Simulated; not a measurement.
# N2Nb2Cr2, B3LYP5: a self-consistent calculation at fixed positions

Program: an electronic-structure code (development build), plane waves with its own PAW datasets. The cell is strained, with displaced atoms. It was generated, and needn't be a real material.

## Input

Lengths are in Å, energies in eV and positions fractional. Keys for the starting density, mixing and convergence are left out.

```yaml
crystal:
  lattice:
    - [2.996837, 4.4e-05, -5.4e-05]
    - [4.4e-05, 2.996888, 1.2e-05]
    - [-0.000131, 2.9e-05, 7.293361]
  atoms:
    - { symbol: "N", position: [0.01064, 0.49914, 0.344913] }
    - { symbol: "N", position: [0.52652, 0.961181, 0.657785] }
    - { symbol: Nb, position: [0.935714, 0.506021, 0.676569], spin: 1.0 }
    - { symbol: Nb, position: [0.549638, 0.042363, 0.323451], spin: -1.0 }
    - { symbol: Cr, position: [0.962004, 0.473117, 0.101971], spin: 3.0 }
    - { symbol: Cr, position: [0.498167, 0.995157, 0.931813], spin: -3.0 }
kpoints:
  mp_grid: { grid: [6, 6, 3], shift: [0, 0, 0] }
magnetization:
  spin_polarized: true
scf:
  occupations: { method: fermi_dirac }
hamiltonian:
  pseudopotentials: { kind: paw }
  xc: b3lyp5
basis:
  ecutwfc: 420
```

## Result

- Free energy: -16649.9053 eV per cell, -2774.9842 eV per atom (its zero depends on the PAW datasets)
- Energy extrapolated to zero smearing: -16649.8963 eV per cell
- Valence electrons: 64
- k-points at the start of the run: 56
- Spin: collinear
- Total spin moment of the cell: about -0.5 μB

Electrons near each atom are the smooth valence density's integral over a sphere (radii in Å: N 1.02, Nb 1.40, Cr 1.40). The spheres may overlap, only waves up to 11 Å⁻¹ are summed, and the values aren't ionic charges. The spin moments are the program's own, from other spheres that don't overlap.

| Atom | Electrons | Spin moment, μB |
|---|---|---|
| N 1 | 5.37 | 0.02 |
| N 2 | 5.32 | 0.01 |
| Nb 3 | 12.04 | 0.19 |
| Nb 4 | 12.06 | -0.20 |
| Cr 5 | 14.57 | 1.18 |
| Cr 6 | 13.98 | -1.73 |

Long-wave Fourier components of the smooth valence density, as the integral over the cell of the density times exp(-iG·r), in electrons:

| h k l | d, Å | Re | Im |
|---|---|---|---|
| 0 0 1 | 7.293 | 6.89 | -2.35 |
| 0 0 2 | 3.647 | -2.95 | -2.10 |
| 0 1 0 | 2.997 | -0.20 | -2.05 |
| 1 0 0 | 2.997 | -0.46 | 7.35 |
| 0 1 1 | 2.772 | -2.19 | 2.49 |
| 1 0 -1 | 2.772 | -1.32 | 3.28 |
| 0 1 -1 | 2.772 | 4.65 | -4.06 |
| 1 0 1 | 2.772 | -0.92 | -4.24 |
| 0 0 3 | 2.431 | 15.1 | 0.02 |
| 1 0 -2 | 2.315 | -5.47 | 13.4 |
| 0 1 2 | 2.315 | 3.28 | 15.8 |
| 0 1 -2 | 2.315 | 2.53 | -15.4 |
| 1 0 2 | 2.315 | 0.02 | -16.9 |
| 1 1 0 | 2.119 | -25.4 | -2.32 |

This state isn't known to be the ground state. A hybrid can settle in a wrong state on a partly filled d or f shell, so these values are doubtful.
